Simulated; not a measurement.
# Cl2B2N2H10, a composed functional: a self-consistent calculation at fixed positions

Program: an electronic-structure code (development build), plane waves with its own PAW datasets. The cell is strained, with displaced atoms. It was generated, and needn't be a real material.

## Input

Lengths are in Å, energies in eV and positions fractional. Keys for the starting density, mixing and convergence are left out.

```yaml
crystal:
  lattice:
    - [3.376165, 3.046992, 0.118191]
    - [3.399697, -3.073622, 0.061153]
    - [-0.221846, -0.079845, -8.539048]
  atoms:
    - { symbol: Cl, position: [0.654031, 0.34271, 0.155941] }
    - { symbol: Cl, position: [0.342648, 0.642676, 0.65641] }
    - { symbol: B, position: [0.849874, 0.138707, 0.974728] }
    - { symbol: B, position: [0.145241, 0.86033, 0.466055] }
    - { symbol: "N", position: [0.10438, 0.905336, 0.046174] }
    - { symbol: "N", position: [0.911267, 0.11019, 0.542249] }
    - { symbol: H, position: [0.963075, 0.318223, 0.903538] }
    - { symbol: H, position: [0.024896, 0.688314, 0.408005] }
    - { symbol: H, position: [0.688176, 0.035706, 0.907695] }
    - { symbol: H, position: [0.318277, 0.974318, 0.403237] }
    - { symbol: H, position: [0.223252, 0.791969, 0.94488] }
    - { symbol: H, position: [0.788785, 0.209306, 0.451542] }
    - { symbol: H, position: [0.006045, 0.736789, 0.11487] }
    - { symbol: H, position: [0.999864, 0.250518, 0.613316] }
    - { symbol: H, position: [0.255692, 0.984511, 0.111172] }
    - { symbol: H, position: [0.740936, 0.016667, 0.622873] }
kpoints:
  mp_grid: { grid: [4, 4, 2], shift: [0.5, 0.5, 0.5] }
magnetization:
  spin_polarized: false
scf:
  occupations: { method: fermi_dirac }
  lower_state_search: "off"
hamiltonian:
  pseudopotentials: { kind: paw }
  xc:
    exchange: { pbe: { weight: 1.0, kappa: 0.974, mu: 0.2207 } }
    correlation: { pbe: { weight: 1.0, beta: 0.0821 } }
basis:
  ecutwfc: 420
```

## Result

- Free energy: -3403.2212 eV per cell, -212.7013 eV per atom (its zero depends on the PAW datasets)
- Energy extrapolated to zero smearing: -3403.2212 eV per cell
- Valence electrons: 40
- k-points at the start of the run: 16
- Spin: not polarised

Electrons near each atom are the smooth valence density's integral over a sphere (radii in Å: Cl 1.28, B 1.15, N 1.02, H 0.66). The spheres may overlap, only waves up to 11 Å⁻¹ are summed, and the values aren't ionic charges.

| Atom | Electrons |
|---|---|
| Cl 1 | 6.26 |
| Cl 2 | 6.24 |
| B 3 | 3.66 |
| B 4 | 3.56 |
| N 5 | 5.46 |
| N 6 | 5.48 |
| H 7 | 0.80 |
| H 8 | 0.89 |
| H 9 | 0.93 |
| H 10 | 0.84 |
| H 11 | 0.76 |
| H 12 | 0.94 |
| H 13 | 0.77 |
| H 14 | 1.03 |
| H 15 | 1.08 |
| H 16 | 0.70 |

Long-wave Fourier components of the smooth valence density, as its integral over the cell times exp(-iG·r), in electrons:

| h k l | d, Å | Re | Im |
|---|---|---|---|
| 0 0 1 | 8.529 | 0.04 | -0.15 |
| 0 1 0 | 4.559 | 6.01 | -0.66 |
| 1 0 0 | 4.520 | 6.27 | -0.31 |
| 0 0 2 | 4.264 | 9.62 | -10.9 |
| 1 0 -1 | 4.078 | -3.61 | 2.36 |
| 0 1 -1 | 4.056 | 3.38 | -1.32 |
| 0 1 1 | 3.986 | -2.49 | -2.23 |
| 1 0 1 | 3.915 | 2.70 | 2.21 |
| 1 1 0 | 3.384 | 19.2 | -0.25 |
| 1 1 -1 | 3.204 | 0.27 | 0.30 |
| 1 0 -2 | 3.181 | 9.10 | -1.55 |
| 0 1 -2 | 3.148 | 9.22 | -2.12 |
| 1 1 1 | 3.091 | -0.08 | 0.12 |
| 0 1 2 | 3.082 | 8.30 | 1.41 |

This state isn't known to be the ground state.
